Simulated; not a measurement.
# Mn2Co2, a composed functional: a self-consistent calculation at fixed positions

Program: an electronic-structure code (development build), plane waves with its own PAW datasets. The cell is a known structure type with other elements put in, then strained and with its atoms displaced. It was generated, and needn't be a real material.

## Input

Lengths are in Å, energies in eV and positions fractional. Keys for the starting density, mixing and convergence are left out.

```yaml
crystal:
  lattice:
    - [3.281677, 0.073241, -0.013899]
    - [-1.57741, 2.91459, 0.052964]
    - [-0.018432, 0.070463, 4.243966]
  atoms:
    - { symbol: Mn, position: [0.320082, 0.630548, 0.265346] }
    - { symbol: Mn, position: [0.669852, 0.32062, 0.725286] }
    - { symbol: Co, position: [0.991687, 0.006291, 0.011708] }
    - { symbol: Co, position: [0.017623, 0.015889, 0.511846] }
kpoints:
  mp_grid: { grid: [4, 4, 3], shift: [0, 0, 0] }
magnetization:
  spin_polarized: false
scf:
  occupations: { method: gaussian, width: 0.2293 }
hamiltonian:
  pseudopotentials: { kind: paw }
  xc:
    exchange: hjs_pbesol
    correlation: pbesol
    exx: { coeff: 0.342, omega: 0.215 }
basis:
  ecutwfc: 420
```

## Result

The hybrid ran on the mesh above. Its free energy and density were then corrected to a 6×6×4 mesh, by adding the change that a PBEsol run showed between the two meshes.

- Free energy: -17954.3065 eV per cell, -4488.5766 eV per atom (its zero depends on the PAW datasets)
- Valence electrons: 64
- k-points at the start of the run: 26
- Spin: not polarised

Electrons near each atom are the smooth valence density's integral over a sphere (radii in Å: Mn 1.40, Co 1.39). The spheres may overlap, only waves up to 11 Å⁻¹ are summed, and the values aren't ionic charges.

| Atom | Electrons |
|---|---|
| Mn 1 | 15.53 |
| Mn 2 | 15.60 |
| Co 3 | 18.17 |
| Co 4 | 18.66 |

Long-wave Fourier components of the smooth valence density, as its integral over the cell times exp(-iG·r), in electrons:

| h k l | d, Å | Re | Im |
|---|---|---|---|
| 0 0 1 | 4.242 | -3.08 | -0.07 |
| 0 1 0 | 2.948 | 13.6 | -3.55 |
| 1 0 0 | 2.921 | 15.6 | -1.04 |
| 1 -1 0 | 2.814 | 14.9 | 2.16 |
| 0 1 1 | 2.458 | 15.9 | 3.61 |
| 1 0 1 | 2.414 | -14.4 | 0.93 |
| 1 0 -1 | 2.397 | 16.5 | 1.84 |
| 0 1 -1 | 2.385 | -13.1 | -0.99 |
| 1 -1 -1 | 2.371 | -14.1 | 3.26 |
| 1 -1 1 | 2.320 | 15.9 | -0.37 |
| 0 0 2 | 2.121 | 4.68 | -3.91 |
| 0 1 2 | 1.749 | 20.6 | -2.75 |
| 1 0 2 | 1.722 | 24.6 | -2.17 |
| 1 1 0 | 1.719 | 28.4 | 0.65 |

This state isn't known to be the ground state.
